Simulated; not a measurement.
# H8Ru2Mg4, r2SCAN: a self-consistent calculation at fixed positions

Program: an electronic-structure code (development build), plane waves with its own PAW datasets. The cell is strained, with displaced atoms. It was generated, and needn't be a real material.

## Input

Lengths are in Å, energies in eV and positions fractional. Keys for the starting density, mixing and convergence are left out.

```yaml
crystal:
  lattice:
    - [3.467991, 4.151685, -0.007701]
    - [3.469295, -4.152771, 0.00082]
    - [0.004738, 0.004886, -4.771158]
  atoms:
    - { symbol: H, position: [0.274841, 0.714579, 0.536217] }
    - { symbol: H, position: [0.730488, 0.283285, 0.004595] }
    - { symbol: H, position: [0.711794, 0.267433, 0.4847] }
    - { symbol: H, position: [0.264697, 0.706869, 0.995346] }
    - { symbol: Ru, position: [0.155197, 0.87749, 0.760021] }
    - { symbol: Ru, position: [0.861985, 0.127318, 0.241335] }
    - { symbol: H, position: [0.865135, 0.661141, 0.751396] }
    - { symbol: H, position: [0.138049, 0.340115, 0.257798] }
    - { symbol: H, position: [0.657928, 0.885601, 0.246824] }
    - { symbol: H, position: [0.338994, 0.090046, 0.762183] }
    - { symbol: Mg, position: [0.660829, 0.955743, 0.732644] }
    - { symbol: Mg, position: [0.347892, 0.070721, 0.277294] }
    - { symbol: Mg, position: [0.929599, 0.663794, 0.248763] }
    - { symbol: Mg, position: [0.075541, 0.36131, 0.751287] }
kpoints:
  mp_grid: { grid: [4, 4, 4], shift: [0.0, 0.5, 0.0] }
magnetization:
  spin_polarized: false
scf:
  occupations: { method: fermi_dirac, width: 0.1351 }
  lower_state_search: "off"
hamiltonian:
  pseudopotentials: { kind: paw }
  xc: r2scan
basis:
  ecutwfc: 500
```

## Result

- Free energy: -19618.8282 eV per cell, -1401.3449 eV per atom (its zero depends on the PAW datasets)
- Energy extrapolated to zero smearing: -19618.8274 eV per cell
- Valence electrons: 80
- k-points at the start of the run: 32
- Spin: not polarised

Electrons near each atom are the smooth valence density's integral over a sphere (radii in Å: H 0.66, Ru 1.40, Mg 1.40). The spheres may overlap, only waves up to 11 Å⁻¹ are summed, and the values aren't ionic charges.

| Atom | Electrons |
|---|---|
| H 1 | 0.74 |
| H 2 | 0.72 |
| H 3 | 0.72 |
| H 4 | 0.72 |
| Ru 5 | 16.00 |
| Ru 6 | 15.80 |
| H 7 | 0.69 |
| H 8 | 0.71 |
| H 9 | 0.79 |
| H 10 | 0.95 |
| Mg 11 | 9.19 |
| Mg 12 | 9.16 |
| Mg 13 | 9.08 |
| Mg 14 | 9.05 |

Long-wave Fourier components of the smooth valence density, as the integral over the cell of the density times exp(-iG·r), in electrons:

| h k l | d, Å | Re | Im |
|---|---|---|---|
| 0 1 0 | 5.325 | 25.3 | -0.74 |
| 1 0 0 | 5.323 | 22.1 | -0.93 |
| 0 0 1 | 4.771 | -0.57 | 0.20 |
| 1 -1 0 | 4.152 | -12.1 | -0.20 |
| 1 0 1 | 3.558 | 14.4 | -0.53 |
| 0 1 1 | 3.554 | -10.5 | 0.22 |
| 0 1 -1 | 3.553 | 8.18 | 0.62 |
| 1 0 -1 | 3.548 | -10.1 | 1.00 |
| 1 1 0 | 3.469 | -3.61 | 1.17 |
| 1 -1 1 | 3.135 | -5.33 | -2.36 |
| 1 -1 -1 | 3.129 | 5.77 | 3.00 |
| 1 1 1 | 2.808 | 3.88 | 0.08 |
| 1 1 -1 | 2.803 | 1.13 | -0.23 |
| 0 2 0 | 2.662 | 3.21 | -1.14 |

This state isn't known to be the ground state.
